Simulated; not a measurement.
# Os2Si2Nd, PBE: a self-consistent calculation at fixed positions

Program: an electronic-structure code (development build), plane waves with its own PAW datasets. The cell is a known structure type with other elements put in, then strained and with its atoms displaced. It was generated, and needn't be a real material.

## Input

Lengths are in Å, energies in eV and positions fractional. Keys for the starting density, mixing and convergence are left out.

```yaml
crystal:
  lattice:
    - [0.000697, 4.181942, 0.001134]
    - [4.178627, 0.000697, 0.013798]
    - [2.073134, 2.089961, -4.985498]
  atoms:
    - { symbol: Os, position: [0.784646, 0.268161, 0.46891] }
    - { symbol: Os, position: [0.27426, 0.793837, 0.504382] }
    - { symbol: Si, position: [0.368049, 0.340978, 0.300831] }
    - { symbol: Si, position: [0.626464, 0.659061, 0.758528] }
    - { symbol: Nd, position: [0.042392, 0.022756, 0.960323] }
kpoints:
  mp_grid: { grid: [5, 5, 4], shift: [0.5, 0.0, 0.5] }
magnetization:
  spin_polarized: false
scf:
  occupations: { method: fermi_dirac }
  lower_state_search: "off"
hamiltonian:
  pseudopotentials: { kind: paw }
  xc: pbe
basis:
  ecutwfc: 420
```

## Result

- Free energy: -31372.3207 eV per cell, -6274.4641 eV per atom (its zero depends on the PAW datasets)
- Energy extrapolated to zero smearing: -31372.0530 eV per cell
- Valence electrons: 54
- k-points at the start of the run: 50
- Spin: not polarised

Electrons near each atom are the smooth valence density's integral over a sphere (radii in Å: Os 1.40, Si 1.40, Nd 1.40). The spheres may overlap, only waves up to 11 Å⁻¹ are summed, and the values aren't ionic charges.

| Atom | Electrons |
|---|---|
| Os 1 | 15.18 |
| Os 2 | 15.23 |
| Si 3 | 4.63 |
| Si 4 | 3.81 |
| Nd 5 | 11.55 |

Long-wave Fourier components of the smooth valence density, as its integral over the cell times exp(-iG·r), in electrons:

| h k l | d, Å | Re | Im |
|---|---|---|---|
| 0 0 1 | 4.993 | -16.3 | 0.49 |
| 0 1 0 | 3.864 | 8.26 | -1.58 |
| 1 0 0 | 3.858 | 6.41 | -2.46 |
| 1 0 1 | 3.857 | 8.04 | 0.08 |
| 0 1 1 | 3.846 | 1.35 | 1.95 |
| 1 1 1 | 2.956 | -8.59 | 3.87 |
| 1 -1 0 | 2.955 | -9.46 | -0.96 |
| 0 1 -1 | 2.612 | 6.61 | -1.92 |
| 1 0 -1 | 2.605 | 3.57 | -1.80 |
| 1 0 2 | 2.604 | 3.34 | 0.87 |
| 0 1 2 | 2.595 | 10.5 | 1.35 |
| 1 1 0 | 2.550 | 18.3 | -7.61 |
| 1 -1 1 | 2.548 | 19.5 | 2.11 |
| 1 -1 -1 | 2.538 | 19.3 | -2.86 |

This state isn't known to be the ground state.
